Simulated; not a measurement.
# KTmS2, r2SCAN: a self-consistent calculation at fixed positions

Program: an electronic-structure code (development build), plane waves with its own PAW datasets. The cell matches entry 2020015 of the Crystallography Open Database, at 1.049 times its volume per atom.

## Input

Lengths are in Å, energies in eV and positions fractional. Keys for the starting density, mixing and convergence are left out.

```yaml
crystal:
  lattice:
    - [2.019888, 3.498545, 0.0]
    - [-2.019888, 3.498545, 0.0]
    - [0.0, -2.332363, 7.396921]
  atoms:
    - { symbol: K, position: [0.0, 0.0, 0.0] }
    - { symbol: Tm, position: [0.5, 0.5, 0.5] }
    - { symbol: S, position: [0.23376, 0.23376, 0.70128] }
    - { symbol: S, position: [0.76624, 0.76624, 0.29872] }
kpoints:
  mp_grid: { grid: [5, 5, 3], shift: [0.5, 0.5, 0.5] }
magnetization:
  spin_polarized: false
scf:
  occupations: { method: fermi_dirac }
hamiltonian:
  pseudopotentials: { kind: paw }
  xc: r2scan
basis:
  ecutwfc: 500
```

## Result

- Free energy: -16283.7770 eV per cell, -4070.9443 eV per atom (its zero depends on the PAW datasets)
- Energy extrapolated to zero smearing: -16283.6134 eV per cell
- Valence electrons: 44
- k-points at the start of the run: 38 (the crystal's symmetry wasn't imposed)
- Spin: not polarised

Electrons near each atom are the smooth valence density's integral over a sphere (radii in Å: K 1.40, Tm 1.40, S 1.32). The spheres may overlap, only waves up to 11 Å⁻¹ are summed, and the values aren't ionic charges.

| Atom | Electrons |
|---|---|
| K 1 | 7.88 |
| Tm 2 | 20.74 |
| S 3 | 5.36 |
| S 4 | 5.36 |

Long-wave Fourier components of the smooth valence density, as its integral over the cell times exp(-iG·r), in electrons:

| h k l | d, Å | Re | Im |
|---|---|---|---|
| 0 0 1 | 7.397 | -16.5 | 0.00 |
| 0 0 2 | 3.699 | 17.4 | 0.00 |
| 0 1 0 | 3.456 | -10.5 | 0.00 |
| 1 0 0 | 3.456 | -10.5 | 0.00 |
| 1 1 -1 | 3.456 | -10.5 | 0.00 |
| 0 1 -1 | 3.337 | 15.9 | 0.00 |
| 1 0 -1 | 3.337 | 15.9 | 0.00 |
| 1 1 0 | 3.337 | 15.9 | 0.00 |
| 0 1 1 | 2.959 | 25.4 | 0.00 |
| 1 0 1 | 2.959 | 25.4 | 0.00 |
| 1 1 -2 | 2.959 | 25.4 | 0.00 |
| 0 1 -2 | 2.748 | -8.05 | 0.00 |
| 1 0 -2 | 2.748 | -8.05 | 0.00 |
| 1 1 1 | 2.748 | -8.05 | 0.00 |

This state isn't known to be the ground state.
